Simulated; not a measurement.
# K4Cd3Ir, r2SCAN0: a self-consistent calculation at fixed positions

Program: an electronic-structure code (development build), plane waves with its own PAW datasets. The cell is a known structure type with other elements put in, at an estimated volume. It was generated, and needn't be a real material.

## Input

Lengths are in Å, energies in eV and positions fractional. Keys for the starting density, mixing and convergence are left out.

```yaml
crystal:
  lattice:
    - [6.40049513, 0.0, 0.0]
    - [0.0, 6.40049513, 0.0]
    - [0.0, 0.0, 6.40049513]
  atoms:
    - { symbol: K, position: [0.0, 0.0, 0.0] }
    - { symbol: K, position: [0.5, 0.5, 0.0] }
    - { symbol: K, position: [0.5, 0.0, 0.5] }
    - { symbol: K, position: [0.0, 0.5, 0.5] }
    - { symbol: Cd, position: [0.0, 0.5, 0.0] }
    - { symbol: Cd, position: [0.0, 0.0, 0.5] }
    - { symbol: Cd, position: [0.5, 0.0, 0.0] }
    - { symbol: Ir, position: [0.5, 0.5, 0.5] }
kpoints:
  mp_grid: { grid: [2, 2, 2], shift: [0, 0, 0] }
magnetization:
  spin_polarized: false
scf:
  occupations: { method: fermi_dirac }
hamiltonian:
  pseudopotentials: { kind: paw }
  xc: r2scan0
basis:
  ecutwfc: 500
```

## Result

The hybrid ran on the mesh above. Its free energy and density were then corrected to a 3×3×3 mesh, by adding the change that an r2SCAN run showed between the two meshes.

- Free energy: -42911.7014 eV per cell, -5363.9627 eV per atom (its zero depends on the PAW datasets)
- Valence electrons: 113
- k-points at the start of the run: 4
- Spin: not polarised

Electrons near each atom are the smooth valence density's integral over a sphere (radii in Å: K 1.40, Cd 1.40, Ir 1.40). The spheres may overlap, only waves up to 11 Å⁻¹ are summed, and the values aren't ionic charges.

| Atom | Electrons |
|---|---|
| K 1 | 7.90 |
| K 2 | 7.91 |
| K 3 | 7.91 |
| K 4 | 7.91 |
| Cd 5 | 18.71 |
| Cd 6 | 18.71 |
| Cd 7 | 18.71 |
| Ir 8 | 15.78 |

Long-wave Fourier components of the smooth valence density, as its integral over the cell times exp(-iG·r), in electrons:

| h k l | d, Å | Re | Im |
|---|---|---|---|
| 0 0 1 | 6.401 | 2.60 | 0.00 |
| 0 1 0 | 6.401 | 2.60 | 0.00 |
| 1 0 0 | 6.401 | 2.60 | 0.00 |
| 0 1 1 | 4.526 | -2.95 | 0.00 |
| 0 1 -1 | 4.526 | -2.95 | 0.00 |
| 1 0 1 | 4.526 | -2.95 | 0.00 |
| 1 0 -1 | 4.526 | -2.95 | 0.00 |
| 1 1 0 | 4.526 | -2.95 | 0.00 |
| 1 -1 0 | 4.526 | -2.95 | 0.00 |
| 1 1 1 | 3.695 | -33.9 | 0.00 |
| 1 1 -1 | 3.695 | -33.9 | 0.00 |
| 1 -1 1 | 3.695 | -33.9 | 0.00 |
| 1 -1 -1 | 3.695 | -33.9 | 0.00 |
| 0 0 2 | 3.200 | 74.0 | 0.00 |

This state isn't known to be the ground state.
